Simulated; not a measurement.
# Rh2, PBE0: a self-consistent calculation at fixed positions

Program: an electronic-structure code (development build), plane waves with its own PAW datasets. The cell is strained, with displaced atoms. It was generated, and needn't be a real material.

## Input

Lengths are in Å, energies in eV and positions fractional. Keys for the starting density, mixing and convergence are left out.

```yaml
crystal:
  lattice:
    - [-1.915701, -0.025651, 1.931516]
    - [1.899068, -0.036773, 1.914883]
    - [-0.011122, 3.93138, -0.062423]
  atoms:
    - { symbol: Rh, position: [0.874913, 0.981075, 0.942926] }
    - { symbol: Rh, position: [0.571104, 0.437223, 0.534281] }
kpoints:
  mp_grid: { grid: [5, 5, 3], shift: [0, 0, 0] }
magnetization:
  spin_polarized: false
scf:
  occupations: { method: fermi_dirac }
hamiltonian:
  pseudopotentials: { kind: paw }
  xc: pbe0
basis:
  ecutwfc: 420
```

## Result

The hybrid ran on the mesh above. Its free energy and density were then corrected to a 7×7×5 mesh, by adding the change that a PBE run showed between the two meshes.

- Free energy: -12806.5299 eV per cell, -6403.2649 eV per atom (its zero depends on the PAW datasets)
- Valence electrons: 34
- k-points at the start of the run: 38
- Spin: not polarised

Electrons near each atom are the smooth valence density's integral over a sphere (radii in Å: Rh 1.40). The spheres may overlap, only waves up to 11 Å⁻¹ are summed, and the values aren't ionic charges.

| Atom | Electrons |
|---|---|
| Rh 1 | 16.74 |
| Rh 2 | 16.74 |

Long-wave Fourier components of the smooth valence density, as its integral over the cell times exp(-iG·r), in electrons:

| h k l | d, Å | Re | Im |
|---|---|---|---|
| 0 0 1 | 3.930 | -0.52 | 7.25 |
| 1 0 0 | 2.720 | -1.91 | 11.2 |
| 0 1 0 | 2.696 | 0.68 | -2.59 |
| 1 0 -1 | 2.256 | 14.8 | 1.45 |
| 0 1 -1 | 2.251 | 14.1 | 2.64 |
| 1 0 1 | 2.217 | 9.20 | 2.26 |
| 0 1 1 | 2.196 | 14.2 | 4.84 |
| 0 0 2 | 1.965 | 10.8 | 1.55 |
| 1 1 0 | 1.922 | 10.1 | 4.58 |
| 1 -1 0 | 1.907 | 8.92 | -0.78 |
| 1 1 -1 | 1.749 | -0.69 | 1.86 |
| 1 -1 1 | 1.720 | 0.14 | 8.88 |
| 1 -1 -1 | 1.712 | 0.72 | 4.49 |
| 1 1 1 | 1.705 | -3.34 | 6.15 |

This state isn't known to be the ground state.
